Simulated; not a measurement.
# Pb4As2O6Br4, BLYP: a self-consistent calculation at fixed positions

Program: an electronic-structure code (development build), plane waves with its own PAW datasets. The cell is a known structure type with other elements put in, at an estimated volume. It was generated, and needn't be a real material.

## Input

Lengths are in Å, energies in eV and positions fractional. Keys for the starting density, mixing and convergence are left out.

```yaml
crystal:
  lattice:
    - [6.518069, 0.0, 0.0]
    - [0.0, 5.618149, 0.0]
    - [-0.113797, 0.0, 9.448994]
  atoms:
    - { symbol: Pb, position: [0.28878, 0.25, 0.44178] }
    - { symbol: Pb, position: [0.71122, 0.75, 0.55822] }
    - { symbol: Pb, position: [0.52952, 0.25, 0.8391] }
    - { symbol: Pb, position: [0.47048, 0.75, 0.1609] }
    - { symbol: As, position: [0.7734, 0.25, 0.3127] }
    - { symbol: As, position: [0.2266, 0.75, 0.6873] }
    - { symbol: O, position: [0.7415, 0.25, 0.121] }
    - { symbol: O, position: [0.2585, 0.75, 0.879] }
    - { symbol: O, position: [0.5955, 0.0144, 0.3519] }
    - { symbol: O, position: [0.4045, 0.5144, 0.6481] }
    - { symbol: O, position: [0.4045, 0.9856, 0.6481] }
    - { symbol: O, position: [0.5955, 0.4856, 0.3519] }
    - { symbol: Br, position: [0.2403, 0.25, 0.0987] }
    - { symbol: Br, position: [0.7597, 0.75, 0.9013] }
    - { symbol: Br, position: [0.8862, 0.25, 0.6587] }
    - { symbol: Br, position: [0.1138, 0.75, 0.3413] }
kpoints:
  mp_grid: { grid: [3, 3, 2], shift: [0.0, 0.0, 0.0] }
magnetization:
  spin_polarized: false
scf:
  occupations: { method: fermi_dirac, width: 0.0433 }
  lower_state_search: "off"
hamiltonian:
  pseudopotentials: { kind: paw }
  xc: blyp
basis:
  ecutwfc: 420
```

## Result

- Free energy: -72067.5821 eV per cell, -4504.2239 eV per atom (its zero depends on the PAW datasets)
- Energy extrapolated to zero smearing: -72067.5484 eV per cell
- Valence electrons: 150
- k-points at the start of the run: 8
- Spin: not polarised

Electrons near each atom are the smooth valence density's integral over a sphere (radii in Å: Pb 1.40, As 1.40, O 0.95, Br 1.40). The spheres may overlap, only waves up to 11 Å⁻¹ are summed, and the values aren't ionic charges.

| Atom | Electrons |
|---|---|
| Pb 1 | 11.81 |
| Pb 2 | 11.81 |
| Pb 3 | 11.78 |
| Pb 4 | 11.78 |
| As 5 | 15.02 |
| As 6 | 15.02 |
| O 7 | 5.52 |
| O 8 | 5.52 |
| O 9 | 5.70 |
| O 10 | 5.70 |
| O 11 | 5.70 |
| O 12 | 5.70 |
| Br 13 | 5.99 |
| Br 14 | 5.99 |
| Br 15 | 6.10 |
| Br 16 | 6.10 |

Long-wave Fourier components of the smooth valence density, as its integral over the cell times exp(-iG·r), in electrons:

| h k l | d, Å | Re | Im |
|---|---|---|---|
| 0 0 1 | 9.449 | -23.1 | 0.00 |
| 1 0 0 | 6.518 | -34.7 | 0.00 |
| 1 0 -1 | 5.396 | -19.1 | 0.00 |
| 1 0 1 | 5.335 | 16.6 | 0.00 |
| 0 1 1 | 4.829 | -19.1 | 0.00 |
| 0 1 -1 | 4.829 | 19.1 | 0.00 |
| 0 0 2 | 4.724 | -17.2 | 0.00 |
| 1 1 0 | 4.255 | 16.4 | 0.00 |
| 1 -1 0 | 4.255 | -16.4 | 0.00 |
| 1 1 -1 | 3.892 | 17.3 | 0.00 |
| 1 -1 -1 | 3.892 | -17.3 | 0.00 |
| 1 1 1 | 3.869 | -3.29 | 0.00 |
| 1 -1 1 | 3.869 | 3.29 | 0.00 |
| 1 0 -2 | 3.847 | 15.3 | 0.00 |

This state isn't known to be the ground state.
